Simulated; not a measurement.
# ZrF6Cs2, r2SCAN: a self-consistent calculation at fixed positions

Program: an electronic-structure code (development build), plane waves with its own PAW datasets. The cell is strained, with displaced atoms. It was generated, and needn't be a real material.

## Input

Lengths are in Å, energies in eV and positions fractional. Keys for the starting density, mixing and convergence are left out.

```yaml
crystal:
  lattice:
    - [3.19915, 5.580253, -0.001134]
    - [-3.212294, 5.587841, 0.003749]
    - [-0.003817, 0.00118, 5.047838]
  atoms:
    - { symbol: Zr, position: [0.993361, 0.003682, 0.011549] }
    - { symbol: F, position: [0.151598, 0.687905, 0.201728] }
    - { symbol: F, position: [0.172938, 0.15264, 0.1929] }
    - { symbol: F, position: [0.671509, 0.168822, 0.197302] }
    - { symbol: F, position: [0.841934, 0.325914, 0.80089] }
    - { symbol: F, position: [0.311752, 0.844243, 0.789027] }
    - { symbol: F, position: [0.840835, 0.837717, 0.80407] }
    - { symbol: Cs, position: [0.324376, 0.345498, 0.701058] }
    - { symbol: Cs, position: [0.66686, 0.660343, 0.316165] }
kpoints:
  mp_grid: { grid: [3, 3, 4], shift: [0.5, 0.5, 0.0] }
magnetization:
  spin_polarized: false
scf:
  occupations: { method: cold, width: 0.0225 }
  lower_state_search: "off"
hamiltonian:
  pseudopotentials: { kind: paw }
  xc: r2scan
basis:
  ecutwfc: 500
```

## Result

- Free energy: -20440.9205 eV per cell, -2271.2134 eV per atom (its zero depends on the PAW datasets)
- Energy extrapolated to zero smearing: -20440.9205 eV per cell
- Valence electrons: 72
- k-points at the start of the run: 19
- Spin: not polarised

Electrons near each atom are the smooth valence density's integral over a sphere (radii in Å: Zr 1.40, F 0.96, Cs 1.40). The spheres may overlap, only waves up to 11 Å⁻¹ are summed, and the values aren't ionic charges.

| Atom | Electrons |
|---|---|
| Zr 1 | 10.25 |
| F 2 | 6.75 |
| F 3 | 6.74 |
| F 4 | 6.75 |
| F 5 | 6.73 |
| F 6 | 6.73 |
| F 7 | 6.74 |
| Cs 8 | 6.69 |
| Cs 9 | 6.69 |

Long-wave Fourier components of the smooth valence density, as its integral over the cell times exp(-iG·r), in electrons:

| h k l | d, Å | Re | Im |
|---|---|---|---|
| 1 1 0 | 5.584 | 11.2 | 0.08 |
| 0 1 0 | 5.566 | 10.8 | 0.11 |
| 1 0 0 | 5.555 | 11.6 | -0.24 |
| 0 0 1 | 5.048 | 16.7 | -0.16 |
| 1 1 1 | 3.745 | 12.8 | 0.19 |
| 1 1 -1 | 3.744 | 8.05 | 1.33 |
| 0 1 1 | 3.742 | 8.95 | -2.04 |
| 1 0 -1 | 3.738 | 13.0 | -0.06 |
| 0 1 -1 | 3.736 | 13.5 | -0.15 |
| 1 0 1 | 3.734 | 9.35 | 0.61 |
| 1 2 0 | 3.223 | 1.66 | 0.14 |
| 2 1 0 | 3.216 | 1.63 | 0.50 |
| 1 -1 0 | 3.206 | 1.67 | -1.93 |
| 2 2 0 | 2.792 | -13.2 | 0.44 |

This state isn't known to be the ground state.
